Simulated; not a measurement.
# Fe2K2S4, r2SCAN: a self-consistent calculation at fixed positions

Program: an electronic-structure code (development build), plane waves with its own PAW datasets. The cell matches entry 1008338 of the Crystallography Open Database, at 1.023 times its volume per atom.

## Input

Lengths are in Å, energies in eV and positions fractional. Keys for the starting density, mixing and convergence are left out.

```yaml
crystal:
  lattice:
    - [3.56906198, 5.69467922, 0.0]
    - [3.56906198, -5.69467922, 0.0]
    - [2.14115505, 0.0, -4.99569929]
  atoms:
    - { symbol: Fe, position: [0.99668, 0.00332, 0.75] }
    - { symbol: Fe, position: [0.00332, 0.99668, 0.25] }
    - { symbol: K, position: [0.3572, 0.6428, 0.75] }
    - { symbol: K, position: [0.6428, 0.3572, 0.25] }
    - { symbol: S, position: [0.3058, 0.0862, 0.8932] }
    - { symbol: S, position: [0.9138, 0.6942, 0.6068] }
    - { symbol: S, position: [0.6942, 0.9138, 0.1068] }
    - { symbol: S, position: [0.0862, 0.3058, 0.3932] }
kpoints:
  mp_grid: { grid: [3, 3, 4], shift: [0.0, 0.0, 0.0] }
magnetization:
  spin_polarized: true
scf:
  occupations: { method: fermi_dirac }
hamiltonian:
  pseudopotentials: { kind: paw }
  xc: r2scan
basis:
  ecutwfc: 500
```

## Result

- Free energy: -15688.3251 eV per cell, -1961.0406 eV per atom (its zero depends on the PAW datasets)
- Energy extrapolated to zero smearing: -15688.3245 eV per cell
- Valence electrons: 74
- k-points at the start of the run: 19 (the crystal's symmetry wasn't imposed)
- Spin: collinear
- Total spin moment of the cell: about 0.0 μB

Electrons near each atom are the smooth valence density's integral over a sphere (radii in Å: Fe 1.40, K 1.40, S 1.32). The spheres may overlap, only waves up to 11 Å⁻¹ are summed, and the values aren't ionic charges. The spin moments are the program's own, from other spheres that don't overlap.

| Atom | Electrons | Spin moment, μB |
|---|---|---|
| Fe 1 | 15.77 | -3.29 |
| Fe 2 | 15.77 | 3.29 |
| K 3 | 7.81 | 0.00 |
| K 4 | 7.81 | 0.00 |
| S 5 | 5.40 | 0.00 |
| S 6 | 5.40 | 0.00 |
| S 7 | 5.40 | 0.00 |
| S 8 | 5.40 | 0.00 |

Long-wave Fourier components of the smooth valence density, as its integral over the cell times exp(-iG·r), in electrons:

| h k l | d, Å | Re | Im |
|---|---|---|---|
| 1 -1 0 | 5.695 | 28.9 | 0.00 |
| 0 1 0 | 5.685 | 24.3 | 0.00 |
| 1 0 0 | 5.685 | 24.3 | 0.00 |
| 0 1 1 | 4.614 | -3.98 | 0.00 |
| 1 0 1 | 4.614 | 3.98 | 0.00 |
| 1 -1 1 | 3.755 | -3.83 | 0.00 |
| 1 -1 -1 | 3.755 | 3.82 | 0.00 |
| 1 -2 0 | 3.286 | 31.3 | 0.00 |
| 2 -1 0 | 3.286 | 31.3 | 0.00 |
| 1 1 0 | 3.280 | 25.1 | 0.00 |
| 0 1 -1 | 3.244 | 15.2 | 0.00 |
| 1 0 -1 | 3.244 | -15.2 | 0.00 |
| 1 -2 -1 | 3.034 | 2.00 | 0.00 |
| 2 -1 1 | 3.034 | -2.00 | 0.00 |

This state isn't known to be the ground state.
